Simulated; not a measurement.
# Rh11B4Lu4, PBE: a self-consistent calculation at fixed positions

Program: an electronic-structure code (development build), plane waves with its own PAW datasets. The cell is a crystal's, with a point defect. It was generated, and needn't be a real material.

## Input

Lengths are in Å, energies in eV and positions fractional. Keys for the starting density, mixing and convergence are left out.

```yaml
crystal:
  lattice:
    - [8.169975, 4.138083, 0.003936]
    - [-0.010228, 8.296623, -0.019937]
    - [0.006952, -0.009969, 4.174785]
  atoms:
    - { symbol: Rh, position: [0.998782, 0.255644, 0.493511] }
    - { symbol: Rh, position: [0.019916, 0.742009, 0.526745] }
    - { symbol: Rh, position: [0.498541, 0.002879, 0.513774] }
    - { symbol: Rh, position: [0.509833, 0.49138, 0.497007] }
    - { symbol: Rh, position: [0.251392, 0.364662, 0.481362] }
    - { symbol: Rh, position: [0.233789, 0.880739, 0.491426] }
    - { symbol: Rh, position: [0.746134, 0.135205, 0.513305] }
    - { symbol: Rh, position: [0.748612, 0.619372, 0.475555] }
    - { symbol: Rh, position: [0.239729, 0.63475, 0.009898] }
    - { symbol: Rh, position: [0.752632, 0.384896, 0.053666] }
    - { symbol: Rh, position: [0.745199, 0.876413, 0.010559] }
    - { symbol: B, position: [0.255283, 0.137497, 0.488821] }
    - { symbol: B, position: [0.244874, 0.644515, 0.475165] }
    - { symbol: B, position: [0.743343, 0.384155, 0.527017] }
    - { symbol: B, position: [0.765934, 0.85717, 0.507345] }
    - { symbol: Lu, position: [0.994935, 0.013253, 0.965796] }
    - { symbol: Lu, position: [0.009348, 0.489561, 0.013349] }
    - { symbol: Lu, position: [0.475686, 0.274645, 0.015049] }
    - { symbol: Lu, position: [0.482538, 0.76722, 0.022206] }
kpoints:
  mp_grid: { grid: [3, 3, 4], shift: [0.5, 0.0, 0.5] }
magnetization:
  spin_polarized: false
scf:
  occupations: { method: fermi_dirac }
  lower_state_search: "off"
hamiltonian:
  pseudopotentials: { kind: paw }
  xc: pbe
basis:
  ecutwfc: 420
```

## Result

- Free energy: -129996.9723 eV per cell, -6841.9459 eV per atom (its zero depends on the PAW datasets)
- Energy extrapolated to zero smearing: -129996.7968 eV per cell
- Valence electrons: 299
- k-points at the start of the run: 18
- Spin: not polarised

Electrons near each atom are the smooth valence density's integral over a sphere (radii in Å: Rh 1.40, B 1.15, Lu 1.40). The spheres may overlap, only waves up to 11 Å⁻¹ are summed, and the values aren't ionic charges.

| Atom | Electrons |
|---|---|
| Rh 1 | 16.56 |
| Rh 2 | 16.73 |
| Rh 3 | 16.49 |
| Rh 4 | 16.62 |
| Rh 5 | 16.68 |
| Rh 6 | 16.62 |
| Rh 7 | 16.43 |
| Rh 8 | 16.62 |
| Rh 9 | 16.63 |
| Rh 10 | 16.60 |
| Rh 11 | 16.43 |
| B 12 | 3.29 |
| B 13 | 3.87 |
| B 14 | 3.83 |
| B 15 | 3.32 |
| Lu 16 | 23.01 |
| Lu 17 | 23.00 |
| Lu 18 | 23.00 |
| Lu 19 | 22.94 |

Long-wave Fourier components of the smooth valence density, as its integral over the cell times exp(-iG·r), in electrons:

| h k l | d, Å | Re | Im |
|---|---|---|---|
| 1 0 0 | 8.175 | 2.19 | 8.17 |
| 0 1 0 | 7.406 | -13.6 | 6.07 |
| 1 1 0 | 7.391 | 11.6 | 7.84 |
| 1 -1 0 | 4.560 | -10.7 | 8.17 |
| 2 1 0 | 4.550 | 17.0 | -9.10 |
| 0 0 1 | 4.175 | 5.20 | -8.88 |
| 1 2 0 | 4.148 | 32.2 | -0.76 |
| 2 0 0 | 4.088 | 31.0 | -0.28 |
| 1 0 1 | 3.723 | 1.66 | 14.7 |
| 1 0 -1 | 3.713 | -1.55 | -0.35 |
| 0 2 0 | 3.703 | -1.19 | 22.2 |
| 2 2 0 | 3.696 | 2.27 | -11.7 |
| 0 1 -1 | 3.646 | -7.00 | -2.34 |
| 1 1 -1 | 3.639 | 12.1 | 3.71 |

This state isn't known to be the ground state.
